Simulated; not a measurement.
# O2YbRb, r2SCAN: a self-consistent calculation at fixed positions

Program: an electronic-structure code (development build), plane waves with its own PAW datasets. The cell is a known structure type with other elements put in, at an estimated volume. It was generated, and needn't be a real material.

## Input

Lengths are in Å, energies in eV and positions fractional. Keys for the starting density, mixing and convergence are left out.

```yaml
crystal:
  lattice:
    - [1.709924, 2.961669, 0.0]
    - [-1.709924, 2.961669, 0.0]
    - [0.0, -1.974446, 6.428789]
  atoms:
    - { symbol: O, position: [0.223, 0.223, 0.669] }
    - { symbol: O, position: [0.777, 0.777, 0.331] }
    - { symbol: Yb, position: [0.5, 0.5, 0.5] }
    - { symbol: Rb, position: [0.0, 0.0, 0.0] }
kpoints:
  mp_grid: { grid: [6, 6, 3], shift: [0.5, 0.5, 0.5] }
magnetization:
  spin_polarized: false
scf:
  occupations: { method: fermi_dirac, width: 0.0216 }
  lower_state_search: standard
hamiltonian:
  pseudopotentials: { kind: paw }
  xc: r2scan
basis:
  ecutwfc: 500
```

## Result

- Free energy: -18226.0494 eV per cell, -4556.5123 eV per atom (its zero depends on the PAW datasets)
- Energy extrapolated to zero smearing: -18226.0426 eV per cell
- Valence electrons: 45
- k-points at the start of the run: 33
- Spin: not polarised

Electrons near each atom are the smooth valence density's integral over a sphere (radii in Å: O 0.95, Yb 1.40, Rb 1.40). The spheres may overlap, only waves up to 11 Å⁻¹ are summed, and the values aren't ionic charges.

| Atom | Electrons |
|---|---|
| O 1 | 5.71 |
| O 2 | 5.71 |
| Yb 3 | 22.22 |
| Rb 4 | 7.53 |

Long-wave Fourier components of the smooth valence density, as the integral over the cell of the density times exp(-iG·r), in electrons:

| h k l | d, Å | Re | Im |
|---|---|---|---|
| 0 0 1 | 6.429 | -20.0 | 0.00 |
| 0 0 2 | 3.214 | 16.4 | 0.00 |
| 0 1 0 | 2.927 | -10.5 | 0.00 |
| 1 0 0 | 2.927 | -10.5 | 0.00 |
| 1 1 -1 | 2.927 | -10.5 | 0.00 |
| 0 1 -1 | 2.831 | 11.3 | 0.00 |
| 1 0 -1 | 2.831 | 11.3 | 0.00 |
| 1 1 0 | 2.831 | 11.3 | 0.00 |
| 0 1 1 | 2.524 | 24.1 | 0.00 |
| 1 0 1 | 2.524 | 24.1 | 0.00 |
| 1 1 -2 | 2.524 | 24.1 | 0.00 |
| 0 1 -2 | 2.349 | -5.47 | 0.00 |
| 1 0 -2 | 2.349 | -5.47 | 0.00 |
| 1 1 1 | 2.349 | -5.47 | 0.00 |

This state isn't known to be the ground state.
